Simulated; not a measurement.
# Cl6K2Pd, a composed functional: a self-consistent calculation at fixed positions

Program: an electronic-structure code (development build), plane waves with its own PAW datasets. The cell is a slab in vacuum. It was generated, and needn't be a real material.

## Input

Lengths are in Å, energies in eV and positions fractional. Keys for the starting density, mixing and convergence are left out.

```yaml
crystal:
  lattice:
    - [6.872389, 0.0, 0.0]
    - [3.315314, 5.760799, 0.0]
    - [0.0, 0.0, 15.169947]
  atoms:
    - { symbol: Cl, position: [0.017008, 0.50968, 0.279747] }
    - { symbol: Cl, position: [0.48408, 0.046157, 0.282943] }
    - { symbol: Cl, position: [0.324026, 0.855259, 0.099872] }
    - { symbol: Cl, position: [0.843396, 0.329247, 0.09339] }
    - { symbol: Cl, position: [0.306788, 0.37316, 0.098403] }
    - { symbol: Cl, position: [0.019517, 0.055616, 0.281562] }
    - { symbol: K, position: [0.510125, 0.54544, 0.285908] }
    - { symbol: K, position: [0.846575, 0.872656, 0.101979] }
    - { symbol: Pd, position: [0.172971, 0.182026, 0.177276] }
kpoints:
  mp_grid: { grid: [3, 3, 1], shift: [0.0, 0.0, 0.0] }
magnetization:
  spin_polarized: false
scf:
  occupations: { method: fermi_dirac }
  lower_state_search: "off"
hamiltonian:
  pseudopotentials: { kind: paw }
  xc:
    exchange: { pbe: { weight: 1.0, kappa: 0.906, mu: 0.1452 } }
    correlation: pbesol
basis:
  ecutwfc: 420
```

## Result

- Free energy: -16377.2246 eV per cell, -1819.6916 eV per atom (its zero depends on the PAW datasets)
- Energy extrapolated to zero smearing: -16377.2206 eV per cell
- Valence electrons: 78
- k-points at the start of the run: 5
- Spin: not polarised

Electrons near each atom are the smooth valence density's integral over a sphere (radii in Å: Cl 1.28, K 1.40, Pd 1.40). The spheres may overlap, only waves up to 11 Å⁻¹ are summed, and the values aren't ionic charges.

| Atom | Electrons |
|---|---|
| Cl 1 | 6.14 |
| Cl 2 | 6.13 |
| Cl 3 | 6.25 |
| Cl 4 | 6.17 |
| Cl 5 | 6.23 |
| Cl 6 | 6.22 |
| K 7 | 7.79 |
| K 8 | 7.80 |
| Pd 9 | 17.55 |

Long-wave Fourier components of the smooth valence density, as its integral over the cell times exp(-iG·r), in electrons:

| h k l | d, Å | Re | Im |
|---|---|---|---|
| 0 0 1 | 15.170 | 25.6 | -61.3 |
| 0 0 2 | 7.585 | -26.1 | -27.8 |
| 1 0 0 | 5.956 | 8.69 | -15.4 |
| 1 1 0 | 5.848 | -7.79 | -13.5 |
| 0 1 0 | 5.761 | 6.55 | -15.0 |
| 1 0 1 | 5.544 | -7.68 | -12.3 |
| 1 0 -1 | 5.544 | 19.6 | 1.05 |
| 1 1 1 | 5.456 | -15.7 | 4.04 |
| 1 1 -1 | 5.456 | 9.16 | -10.6 |
| 0 1 1 | 5.386 | -8.66 | -11.0 |
| 0 1 -1 | 5.386 | 17.6 | -0.45 |
| 0 0 3 | 5.057 | -7.82 | -0.24 |
| 1 0 2 | 4.685 | -11.6 | 0.37 |
| 1 0 -2 | 4.685 | 7.37 | 18.0 |

This state isn't known to be the ground state.
